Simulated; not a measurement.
# Hg2Yb2, r2SCAN: a self-consistent calculation at fixed positions

Program: an electronic-structure code (development build), plane waves with its own PAW datasets. The cell matches entry 1537666 of the Crystallography Open Database, at 1.039 times its volume per atom.

## Input

Lengths are in Å, energies in eV and positions fractional. Keys for the starting density, mixing and convergence are left out.

```yaml
crystal:
  lattice:
    - [3.78303694, 3.78303694, 0.0]
    - [3.78303694, -3.78303694, 0.0]
    - [0.0, 0.0, 3.78303694]
  atoms:
    - { symbol: Hg, position: [0.0, 0.0, 0.0] }
    - { symbol: Hg, position: [0.5, 0.5, 0.0] }
    - { symbol: Yb, position: [0.0, 0.5, 0.5] }
    - { symbol: Yb, position: [0.5, 0.0, 0.5] }
kpoints:
  mp_grid: { grid: [4, 4, 5], shift: [0.5, 0.5, 0.5] }
magnetization:
  spin_polarized: true
scf:
  occupations: { method: fermi_dirac }
hamiltonian:
  pseudopotentials: { kind: paw }
  xc: r2scan
basis:
  ecutwfc: 500
```

## Result

- Free energy: -55269.9039 eV per cell, -13817.4760 eV per atom (its zero depends on the PAW datasets)
- Energy extrapolated to zero smearing: -55269.7963 eV per cell
- Valence electrons: 88
- k-points at the start of the run: 9
- Spin: collinear, with every site's spin moment under 0.01 μB

Electrons near each atom are the smooth valence density's integral over a sphere (radii in Å: Hg 1.40, Yb 1.40). The spheres may overlap, only waves up to 11 Å⁻¹ are summed, and the values aren't ionic charges.

| Atom | Electrons |
|---|---|
| Hg 1 | 18.65 |
| Hg 2 | 18.65 |
| Yb 3 | 21.96 |
| Yb 4 | 21.96 |

Long-wave Fourier components of the smooth valence density, as its integral over the cell times exp(-iG·r), in electrons:

| h k l | d, Å | Re | Im |
|---|---|---|---|
| 0 0 1 | 3.783 | -7.39 | 0.00 |
| 1 1 0 | 3.783 | -7.41 | 0.00 |
| 1 -1 0 | 3.783 | -7.41 | 0.00 |
| 0 2 0 | 2.675 | 53.0 | 0.00 |
| 1 1 1 | 2.675 | 53.1 | 0.00 |
| 1 1 -1 | 2.675 | 53.1 | 0.00 |
| 1 -1 1 | 2.675 | 53.1 | 0.00 |
| 1 -1 -1 | 2.675 | 53.1 | 0.00 |
| 2 0 0 | 2.675 | 53.0 | 0.00 |
| 0 2 1 | 2.184 | -8.72 | 0.00 |
| 0 2 -1 | 2.184 | -8.72 | 0.00 |
| 2 0 1 | 2.184 | -8.72 | 0.00 |
| 2 0 -1 | 2.184 | -8.72 | 0.00 |
| 0 0 2 | 1.891 | 36.5 | 0.00 |

This state isn't known to be the ground state.
